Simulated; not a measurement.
# Au2Se7Cu2, r2SCAN: a self-consistent calculation at fixed positions

Program: an electronic-structure code (development build), plane waves with its own PAW datasets. The cell is a crystal's, with a point defect. It was generated, and needn't be a real material.

## Input

Lengths are in Å, energies in eV and positions fractional. Keys for the starting density, mixing and convergence are left out.

```yaml
crystal:
  lattice:
    - [4.406978, -0.01709, -0.080967]
    - [-0.029474, 7.507418, 0.056249]
    - [-0.631743, 0.062932, 8.486264]
  atoms:
    - { symbol: Au, position: [0.531168, 0.001894, 0.984471] }
    - { symbol: Au, position: [0.484703, 0.485756, 0.989411] }
    - { symbol: Se, position: [0.06782, 0.246812, 0.63853] }
    - { symbol: Se, position: [0.888664, 0.741127, 0.350667] }
    - { symbol: Se, position: [0.410803, 0.003553, 0.717273] }
    - { symbol: Se, position: [0.579988, 0.478408, 0.319749] }
    - { symbol: Se, position: [0.584135, 0.976454, 0.322169] }
    - { symbol: Se, position: [0.40622, 0.503098, 0.709356] }
    - { symbol: Cu, position: [0.968647, 0.260634, 0.346314] }
    - { symbol: Cu, position: [0.092631, 0.769932, 0.697674] }
    - { symbol: Se, position: [0.914509, 0.771589, 0.921402] }
kpoints:
  mp_grid: { grid: [4, 3, 2], shift: [0.0, 0.0, 0.0] }
magnetization:
  spin_polarized: false
scf:
  occupations: { method: fermi_dirac, width: 0.025 }
  lower_state_search: "off"
hamiltonian:
  pseudopotentials: { kind: paw }
  xc: r2scan
total_charge: -2
basis:
  ecutwfc: 500
```

## Result

- Free energy: -77917.1762 eV per cell, -7083.3797 eV per atom (its zero depends on the PAW datasets)
- Energy extrapolated to zero smearing: -77917.1738 eV per cell
- Valence electrons: 190
- k-points at the start of the run: 14
- Spin: not polarised

Electrons near each atom are the smooth valence density's integral over a sphere (radii in Å: Au 1.40, Se 1.40, Cu 1.40). The spheres may overlap, only waves up to 11 Å⁻¹ are summed, and the values aren't ionic charges.

| Atom | Electrons |
|---|---|
| Au 1 | 17.97 |
| Au 2 | 17.84 |
| Se 3 | 15.07 |
| Se 4 | 15.17 |
| Se 5 | 15.37 |
| Se 6 | 15.08 |
| Se 7 | 15.14 |
| Se 8 | 15.17 |
| Cu 9 | 18.35 |
| Cu 10 | 18.95 |
| Se 11 | 15.29 |

Long-wave Fourier components of the smooth valence density, as its integral over the cell times exp(-iG·r), in electrons:

| h k l | d, Å | Re | Im |
|---|---|---|---|
| 0 0 1 | 8.473 | -5.99 | 13.9 |
| 0 1 0 | 7.507 | 2.57 | 13.1 |
| 0 1 1 | 5.659 | -12.5 | 21.3 |
| 0 1 -1 | 5.579 | 17.3 | 10.1 |
| 1 0 0 | 4.389 | -11.0 | 4.10 |
| 0 0 2 | 4.236 | -27.8 | 29.2 |
| 1 0 -1 | 4.053 | -73.9 | 1.62 |
| 1 -1 0 | 3.800 | 9.45 | -4.22 |
| 1 1 0 | 3.778 | -5.65 | 11.4 |
| 1 0 1 | 3.758 | 12.1 | 7.09 |
| 0 2 0 | 3.753 | 8.13 | 15.5 |
| 0 1 2 | 3.712 | -9.71 | -2.79 |
| 0 1 -2 | 3.667 | 8.72 | -3.67 |
| 1 -1 -1 | 3.586 | -10.6 | -9.51 |

This state isn't known to be the ground state.
